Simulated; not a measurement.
# AgBiSe2, a composed functional: a self-consistent calculation at fixed positions

Program: an electronic-structure code (development build), plane waves with its own PAW datasets. The cell is strained, with displaced atoms. It was generated, and needn't be a real material.

## Input

Lengths are in Å, energies in eV and positions fractional. Keys for the starting density, mixing and convergence are left out.

```yaml
crystal:
  lattice:
    - [1.240798, -3.996169, 5.7e-05]
    - [6.4e-05, 2.190795, -3.565041]
    - [5.814255, 3.996178, -0.000179]
  atoms:
    - { symbol: Ag, position: [0.986972, 0.984472, 0.980348] }
    - { symbol: Bi, position: [0.522927, 0.465241, 0.485342] }
    - { symbol: Se, position: [0.186208, 0.678209, 0.781362] }
    - { symbol: Se, position: [0.737366, 0.190297, 0.231692] }
kpoints:
  mp_grid: { grid: [5, 5, 3], shift: [0.0, 0.0, 0.5] }
magnetization:
  spin_polarized: false
scf:
  occupations: { method: methfessel_paxton, width: 0.0261 }
  lower_state_search: "off"
hamiltonian:
  pseudopotentials: { kind: paw }
  xc: { exchange: r2scan, correlation: pbe }
basis:
  ecutwfc: 500
```

## Result

- Free energy: -30969.2030 eV per cell, -7742.3008 eV per atom (its zero depends on the PAW datasets)
- Energy extrapolated to zero smearing: -30969.2030 eV per cell
- Valence electrons: 66
- k-points at the start of the run: 38
- Spin: not polarised

Electrons near each atom are the smooth valence density's integral over a sphere (radii in Å: Ag 1.40, Bi 1.40, Se 1.40). The spheres may overlap, only waves up to 11 Å⁻¹ are summed, and the values aren't ionic charges.

| Atom | Electrons |
|---|---|
| Ag 1 | 17.97 |
| Bi 2 | 12.57 |
| Se 3 | 15.07 |
| Se 4 | 15.03 |

Long-wave Fourier components of the smooth valence density, as the integral over the cell of the density times exp(-iG·r), in electrons:

| h k l | d, Å | Re | Im |
|---|---|---|---|
| 0 0 1 | 6.628 | 9.05 | 0.82 |
| 1 -1 -1 | 3.565 | -0.86 | 2.91 |
| 1 0 0 | 3.565 | 8.73 | 3.33 |
| 0 1 0 | 3.565 | 4.25 | -1.01 |
| 0 1 1 | 3.405 | 0.02 | -2.80 |
| 1 -1 0 | 3.405 | -1.01 | 0.68 |
| 1 0 -1 | 3.405 | 0.83 | -8.85 |
| 0 0 2 | 3.314 | -0.44 | 6.72 |
| 1 -1 -2 | 2.928 | 38.0 | -8.98 |
| 1 0 1 | 2.928 | 40.8 | 6.40 |
| 0 1 -1 | 2.928 | 38.9 | 9.87 |
| 0 1 2 | 2.679 | -0.51 | -0.56 |
| 1 0 -2 | 2.679 | -3.72 | -2.60 |
| 1 -1 1 | 2.679 | 4.30 | 3.22 |

This state isn't known to be the ground state.
